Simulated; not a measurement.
# Cu2Sc2O4, r2SCAN +U: a self-consistent calculation at fixed positions

Program: an electronic-structure code (development build), plane waves with its own PAW datasets. The cell matches entry 4000161 of the Crystallography Open Database, at 1.048 times its volume per atom.

## Input

Lengths are in Å, energies in eV and positions fractional. Keys for the starting density, mixing and convergence are left out.

```yaml
crystal:
  lattice:
    - [3.26817456, 0.0, 0.0]
    - [-1.63408728, 2.83031861, 0.0]
    - [0.0, 0.0, 11.58534512]
  atoms:
    - { symbol: Cu, position: [0.3333, 0.6667, 0.25] }
    - { symbol: Cu, position: [0.6666, 0.3333, 0.75] }
    - { symbol: Sc, position: [0.0, 0.0, 0.0] }
    - { symbol: Sc, position: [0.0, 0.0, 0.5] }
    - { symbol: O, position: [0.3333, 0.6667, 0.0895] }
    - { symbol: O, position: [0.6666, 0.3333, 0.5895] }
    - { symbol: O, position: [0.3333, 0.6667, 0.4105] }
    - { symbol: O, position: [0.6667, 0.3334, 0.9105] }
kpoints:
  mp_grid: { grid: [6, 6, 2], shift: [0.0, 0.0, 0.5] }
magnetization:
  spin_polarized: false
scf:
  occupations: { method: fermi_dirac }
hamiltonian:
  pseudopotentials: { kind: paw }
  xc: r2scan
  hubbard:
    projectors: all-electron-ortho-atomic
    sites: [{ species: Cu, l: d, u_eff: 2.55 }]
basis:
  ecutwfc: 500
```

## Result

- Free energy: -19827.5266 eV per cell, -2478.4408 eV per atom (its zero depends on the PAW datasets)
- Energy extrapolated to zero smearing: -19827.5266 eV per cell
- Valence electrons: 84
- k-points at the start of the run: 36
- Spin: not polarised

Electrons near each atom are the smooth valence density's integral over a sphere (radii in Å: Cu 1.40, Sc 1.40, O 0.95). The spheres may overlap, only waves up to 11 Å⁻¹ are summed, and the values aren't ionic charges.

| Atom | Electrons |
|---|---|
| Cu 1 | 18.87 |
| Cu 2 | 18.87 |
| Sc 3 | 9.78 |
| Sc 4 | 9.78 |
| O 5 | 5.77 |
| O 6 | 5.77 |
| O 7 | 5.77 |
| O 8 | 5.77 |

Eigenvalues of the Hubbard occupation matrices (for one spin):

- Cu 1 3d: 0.87 1.00 1.00 1.00 1.00
- Cu 2 3d: 0.87 1.00 1.00 1.00 1.00

Long-wave Fourier components of the smooth valence density, as its integral over the cell times exp(-iG·r), in electrons:

| h k l | d, Å | Re | Im |
|---|---|---|---|
| 0 0 2 | 5.793 | -7.14 | 0.00 |
| 0 0 4 | 2.896 | 29.9 | 0.00 |
| 1 0 0 | 2.830 | -11.1 | -0.01 |
| 1 -1 0 | 2.830 | -11.1 | -0.01 |
| 0 1 0 | 2.830 | -11.0 | 0.00 |
| 1 0 1 | 2.749 | -32.0 | -0.01 |
| 1 0 -1 | 2.749 | 32.0 | 0.01 |
| 1 -1 1 | 2.749 | 32.0 | 0.01 |
| 1 -1 -1 | 2.749 | -32.0 | -0.01 |
| 0 1 1 | 2.749 | 32.0 | 0.00 |
| 0 1 -1 | 2.749 | -32.1 | 0.00 |
| 1 0 2 | 2.543 | 20.7 | 0.01 |
| 1 0 -2 | 2.543 | 20.7 | 0.00 |
| 1 -1 2 | 2.543 | 20.7 | 0.00 |

This state isn't known to be the ground state.
